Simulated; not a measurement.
# Co6Si5Mn3, PBE: a self-consistent calculation at fixed positions

Program: an electronic-structure code (development build), plane waves with its own PAW datasets. The system is an isolated atom, molecule or cluster in a periodic box.

## Input

Lengths are in Å, energies in eV and positions fractional. Keys for the starting density, mixing and convergence are left out.

```yaml
crystal:
  lattice:
    - [14.695841, 0.0, 0.0]
    - [0.0, 14.695841, 0.0]
    - [0.0, 0.0, 14.695841]
  atoms:
    - { symbol: Co, position: [0.437840538, 0.380741671, 0.614964568] }
    - { symbol: Si, position: [0.404696401, 0.380741671, 0.476324304] }
    - { symbol: Co, position: [0.387385691, 0.5, 0.393282022] }
    - { symbol: Mn, position: [0.5, 0.5, 0.5] }
    - { symbol: Co, position: [0.437840538, 0.619258329, 0.614964568] }
    - { symbol: Si, position: [0.404696401, 0.619258329, 0.476324304] }
    - { symbol: Mn, position: [0.514621299, 0.380741671, 0.349167196] }
    - { symbol: Co, position: [0.627235608, 0.380741671, 0.455885173] }
    - { symbol: Si, position: [0.594091471, 0.380741671, 0.594525438] }
    - { symbol: Mn, position: [0.514621299, 0.619258329, 0.349167196] }
    - { symbol: Si, position: [0.609924899, 0.5, 0.372842891] }
    - { symbol: Co, position: [0.576780761, 0.5, 0.67756772] }
    - { symbol: Co, position: [0.627235608, 0.619258329, 0.455885173] }
    - { symbol: Si, position: [0.594091471, 0.619258329, 0.594525438] }
kpoints:
  mp_grid: { grid: [1, 1, 1], shift: [0.0, 0.0, 0.0] }
magnetization:
  spin_polarized: false
scf:
  occupations: { method: fermi_dirac }
  lower_state_search: "off"
hamiltonian:
  pseudopotentials: { kind: paw }
  xc: pbe
basis:
  ecutwfc: 420
```

## Result

- Free energy: -45609.6617 eV per cell, -3257.8330 eV per atom (its zero depends on the PAW datasets)
- Energy extrapolated to zero smearing: -45609.0810 eV per cell
- Valence electrons: 167
- k-points at the start of the run: 1
- Spin: not polarised

Electrons near each atom are the smooth valence density's integral over a sphere (radii in Å: Co 1.39, Si 1.40, Mn 1.40). The spheres may overlap, only waves up to 11 Å⁻¹ are summed, and the values aren't ionic charges.

| Atom | Electrons |
|---|---|
| Co 1 | 16.54 |
| Si 2 | 3.78 |
| Co 3 | 16.87 |
| Mn 4 | 15.03 |
| Co 5 | 16.54 |
| Si 6 | 3.78 |
| Mn 7 | 14.43 |
| Co 8 | 16.86 |
| Si 9 | 3.66 |
| Mn 10 | 14.43 |
| Si 11 | 3.95 |
| Co 12 | 16.60 |
| Co 13 | 16.86 |
| Si 14 | 3.66 |

Long-wave Fourier components of the smooth valence density, as its integral over the cell times exp(-iG·r), in electrons:

| h k l | d, Å | Re | Im |
|---|---|---|---|
| 0 0 1 | 14.696 | -126 | -5.81 |
| 0 1 0 | 14.696 | -134 | 0.00 |
| 1 0 0 | 14.696 | -141 | 13.3 |
| 0 1 1 | 10.392 | 101 | 3.69 |
| 0 1 -1 | 10.392 | 101 | -3.69 |
| 1 0 1 | 10.392 | 108 | -7.12 |
| 1 0 -1 | 10.392 | 103 | -14.3 |
| 1 1 0 | 10.392 | 113 | -9.32 |
| 1 -1 0 | 10.392 | 113 | -9.32 |
| 1 1 1 | 8.485 | -82.8 | 5.10 |
| 1 1 -1 | 8.485 | -85.9 | 8.56 |
| 1 -1 1 | 8.485 | -82.8 | 5.10 |
| 1 -1 -1 | 8.485 | -85.9 | 8.56 |
| 0 0 2 | 7.348 | 39.4 | 13.6 |

This state isn't known to be the ground state.
